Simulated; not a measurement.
# Nb2Cu4Se8K2, PBE: a self-consistent calculation at fixed positions

Program: an electronic-structure code (development build), plane waves with its own PAW datasets. The cell is strained, with displaced atoms. It was generated, and needn't be a real material.

## Input

Lengths are in Å, energies in eV and positions fractional. Keys for the starting density, mixing and convergence are left out.

```yaml
crystal:
  lattice:
    - [-7.677314, 0.002082, 0.018603]
    - [-0.01378, 0.019371, 5.722603]
    - [-0.009449, 9.38568, 2.893441]
  atoms:
    - { symbol: Nb, position: [0.757707, 0.394401, 0.221158] }
    - { symbol: Nb, position: [0.240939, 0.635902, 0.772208] }
    - { symbol: Cu, position: [0.992825, 0.495002, 0.994247] }
    - { symbol: Cu, position: [0.508739, 0.484294, 0.997267] }
    - { symbol: Se, position: [0.789271, 0.737673, 0.006798] }
    - { symbol: Se, position: [0.249982, 0.769543, 0.980084] }
    - { symbol: K, position: [0.737455, 0.942103, 0.636456] }
    - { symbol: K, position: [0.270177, 0.554218, 0.368206] }
    - { symbol: Se, position: [0.748361, 0.525253, 0.434876] }
    - { symbol: Se, position: [0.242795, 0.998609, 0.594095] }
    - { symbol: Cu, position: [0.772912, 0.884803, 0.220836] }
    - { symbol: Cu, position: [0.249251, 0.108092, 0.787718] }
    - { symbol: Se, position: [0.04335, 0.123042, 0.222077] }
    - { symbol: Se, position: [0.981568, 0.364795, 0.769874] }
    - { symbol: Se, position: [0.501238, 0.135778, 0.229287] }
    - { symbol: Se, position: [0.505533, 0.354807, 0.756884] }
kpoints:
  mp_grid: { grid: [3, 4, 2], shift: [0.5, 0.0, 0.5] }
magnetization:
  spin_polarized: false
scf:
  occupations: { method: fermi_dirac }
  lower_state_search: "off"
hamiltonian:
  pseudopotentials: { kind: paw }
  xc: pbe
basis:
  ecutwfc: 420
```

## Result

- Free energy: -82443.4422 eV per cell, -5152.7151 eV per atom (its zero depends on the PAW datasets)
- Energy extrapolated to zero smearing: -82443.4412 eV per cell
- Valence electrons: 248
- k-points at the start of the run: 12
- Spin: not polarised

Electrons near each atom are the smooth valence density's integral over a sphere (radii in Å: Nb 1.40, Cu 1.40, Se 1.40, K 1.40). The spheres may overlap, only waves up to 11 Å⁻¹ are summed, and the values aren't ionic charges.

| Atom | Electrons |
|---|---|
| Nb 1 | 11.39 |
| Nb 2 | 11.55 |
| Cu 3 | 18.86 |
| Cu 4 | 18.40 |
| Se 5 | 15.37 |
| Se 6 | 15.27 |
| K 7 | 7.82 |
| K 8 | 7.82 |
| Se 9 | 15.08 |
| Se 10 | 15.36 |
| Cu 11 | 18.55 |
| Cu 12 | 19.03 |
| Se 13 | 14.98 |
| Se 14 | 15.06 |
| Se 15 | 15.08 |
| Se 16 | 15.02 |

Long-wave Fourier components of the smooth valence density, as its integral over the cell times exp(-iG·r), in electrons:

| h k l | d, Å | Re | Im |
|---|---|---|---|
| 0 0 1 | 9.376 | 48.2 | 4.94 |
| 1 0 0 | 7.677 | 5.82 | -0.41 |
| 1 0 1 | 5.941 | 61.0 | -1.72 |
| 1 0 -1 | 5.939 | -48.1 | 0.39 |
| 0 1 1 | 5.484 | -19.3 | 2.12 |
| 0 1 0 | 5.463 | -20.9 | -7.20 |
| 0 0 2 | 4.688 | -28.2 | -1.29 |
| 1 1 1 | 4.472 | 12.3 | 14.6 |
| 1 1 0 | 4.460 | -9.44 | -16.9 |
| 1 -1 -1 | 4.452 | -11.9 | 14.0 |
| 1 -1 0 | 4.442 | 12.9 | -31.2 |
| 0 1 2 | 4.235 | -48.3 | 19.0 |
| 0 1 -1 | 4.207 | -35.8 | 25.5 |
| 1 0 2 | 4.002 | 13.7 | 5.74 |

This state isn't known to be the ground state.
